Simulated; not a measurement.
# Ti4C2S6K2Nb2, a composed functional: a self-consistent calculation at fixed positions

Program: an electronic-structure code (development build), plane waves with its own PAW datasets. The cell is a stack of two films. It was generated, and needn't be a real material.

## Input

Lengths are in Å, energies in eV and positions fractional. Keys for the starting density, mixing and convergence are left out.

```yaml
crystal:
  lattice:
    - [3.383007, -0.005282, 0.007886]
    - [1.696075, -2.947714, -0.014323]
    - [0.067363, 0.180173, 28.369488]
  atoms:
    - { symbol: Ti, position: [0.265322, 0.32518, 0.104867] }
    - { symbol: Ti, position: [0.558059, 0.686073, 0.300416] }
    - { symbol: Ti, position: [0.27254, 0.332018, 0.2218] }
    - { symbol: Ti, position: [0.620035, 0.646249, 0.027498] }
    - { symbol: C, position: [0.915693, 0.008484, 0.0669] }
    - { symbol: C, position: [0.896768, 0.006927, 0.257465] }
    - { symbol: S, position: [0.589146, 0.644599, 0.162482] }
    - { symbol: S, position: [0.245911, 0.302122, 0.354288] }
    - { symbol: S, position: [0.257177, 0.791809, 0.661739] }
    - { symbol: S, position: [0.574377, 0.132638, 0.965316] }
    - { symbol: S, position: [0.247094, 0.784219, 0.777513] }
    - { symbol: S, position: [0.594986, 0.125277, 0.479165] }
    - { symbol: K, position: [0.905909, 0.465454, 0.571056] }
    - { symbol: K, position: [0.934078, 0.43813, 0.873011] }
    - { symbol: Nb, position: [0.916634, 0.457449, 0.724038] }
    - { symbol: Nb, position: [0.927254, 0.444128, 0.419541] }
kpoints:
  mp_grid: { grid: [6, 6, 1], shift: [0.5, 0.5, 0.5] }
magnetization:
  spin_polarized: false
scf:
  occupations: { method: fermi_dirac, width: 0.0569 }
  lower_state_search: "off"
hamiltonian:
  pseudopotentials: { kind: paw }
  xc: { exchange: rpbe, correlation: pbe }
basis:
  ecutwfc: 420
```

## Result

- Free energy: -28170.2476 eV per cell, -1760.6405 eV per atom (its zero depends on the PAW datasets)
- Energy extrapolated to zero smearing: -28170.2111 eV per cell
- Valence electrons: 136
- k-points at the start of the run: 18
- Spin: not polarised

Electrons near each atom are the smooth valence density's integral over a sphere (radii in Å: Ti 1.40, C 1.06, S 1.32, K 1.40, Nb 1.40). The spheres may overlap, only waves up to 11 Å⁻¹ are summed, and the values aren't ionic charges.

| Atom | Electrons |
|---|---|
| Ti 1 | 11.08 |
| Ti 2 | 11.08 |
| Ti 3 | 11.11 |
| Ti 4 | 11.02 |
| C 5 | 3.78 |
| C 6 | 3.76 |
| S 7 | 5.53 |
| S 8 | 5.89 |
| S 9 | 5.36 |
| S 10 | 5.34 |
| S 11 | 5.52 |
| S 12 | 5.39 |
| K 13 | 7.88 |
| K 14 | 7.87 |
| Nb 15 | 11.31 |
| Nb 16 | 11.57 |

Long-wave Fourier components of the smooth valence density, as its integral over the cell times exp(-iG·r), in electrons:

| h k l | d, Å | Re | Im |
|---|---|---|---|
| 0 0 1 | 28.368 | 5.10 | -19.7 |
| 0 0 2 | 14.184 | -9.05 | -5.26 |
| 0 0 3 | 9.456 | 9.29 | -14.2 |
| 0 0 4 | 7.092 | 9.47 | -1.36 |
| 0 0 5 | 5.673 | -4.98 | -8.41 |
| 0 0 6 | 4.728 | -16.1 | -8.47 |
| 0 0 7 | 4.053 | 15.9 | -4.66 |
| 0 0 8 | 3.546 | -0.68 | 5.57 |
| 0 0 9 | 3.152 | 11.6 | 7.14 |
| 0 1 0 | 2.945 | -28.8 | -6.70 |
| 1 1 0 | 2.938 | -22.6 | -18.3 |
| 0 1 -1 | 2.933 | 7.47 | 0.69 |
| 1 0 0 | 2.929 | 4.11 | 3.07 |
| 0 1 1 | 2.925 | -2.62 | 0.85 |

This state isn't known to be the ground state.
